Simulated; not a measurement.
# FeCo2Sn, a composed functional: a self-consistent calculation at fixed positions

Program: an electronic-structure code (development build), plane waves with its own PAW datasets. The cell is a known structure type with other elements put in, at an estimated volume. It was generated, and needn't be a real material.

## Input

Lengths are in Å, energies in eV and positions fractional. Keys for the starting density, mixing and convergence are left out.

```yaml
crystal:
  lattice:
    - [0.0, 2.95781172, 2.95781172]
    - [2.95781172, 0.0, 2.95781172]
    - [2.95781172, 2.95781172, 0.0]
  atoms:
    - { symbol: Fe, position: [0.5, 0.5, 0.5], spin: 4.0 }
    - { symbol: Co, position: [0.75, 0.75, 0.75], spin: -3.0 }
    - { symbol: Sn, position: [0.0, 0.0, 0.0] }
    - { symbol: Co, position: [0.25, 0.25, 0.25], spin: 3.0 }
kpoints:
  mp_grid: { grid: [5, 5, 5], shift: [0, 0, 0] }
magnetization:
  spin_polarized: true
scf:
  occupations: { method: fermi_dirac, width: 0.0541 }
hamiltonian:
  pseudopotentials: { kind: paw }
  xc:
    exchange: pbe
    correlation: pbe
    exx: { coeff: 0.382, omega: 0.22 }
basis:
  ecutwfc: 420
```

## Result

- Free energy: -20756.8563 eV per cell, -5189.2141 eV per atom (its zero depends on the PAW datasets)
- Energy extrapolated to zero smearing: -20756.8490 eV per cell
- Valence electrons: 64
- k-points at the start of the run: 10
- Spin: collinear
- Total spin moment of the cell: about 6.6 μB

Electrons near each atom are the smooth valence density's integral over a sphere (radii in Å: Fe 1.40, Co 1.39, Sn 1.40). The spheres may overlap, only waves up to 11 Å⁻¹ are summed, and the values aren't ionic charges. The spin moments are the program's own, from other spheres that don't overlap.

| Atom | Electrons | Spin moment, μB |
|---|---|---|
| Fe 1 | 15.74 | 3.50 |
| Co 2 | 16.99 | 1.80 |
| Sn 3 | 12.86 | -0.04 |
| Co 4 | 16.99 | 1.80 |

Long-wave Fourier components of the smooth valence density, as its integral over the cell times exp(-iG·r), in electrons:

| h k l | d, Å | Re | Im |
|---|---|---|---|
| 0 0 1 | 3.415 | -3.08 | 0.00 |
| 0 1 0 | 3.415 | -3.08 | 0.00 |
| 1 0 0 | 3.415 | -3.08 | 0.00 |
| 1 1 1 | 3.415 | -3.08 | 0.00 |
| 0 1 1 | 2.958 | -5.80 | 0.00 |
| 1 0 1 | 2.958 | -5.80 | 0.00 |
| 1 1 0 | 2.958 | -5.80 | 0.00 |
| 1 2 1 | 2.091 | 34.1 | 0.00 |
| 2 1 1 | 2.091 | 34.1 | 0.00 |
| 0 1 -1 | 2.091 | 34.1 | 0.00 |
| 1 0 -1 | 2.091 | 34.1 | 0.00 |
| 1 1 2 | 2.091 | 34.1 | 0.00 |
| 1 -1 0 | 2.091 | 34.1 | 0.00 |
| 0 1 2 | 1.784 | -2.98 | 0.00 |

This state isn't known to be the ground state.
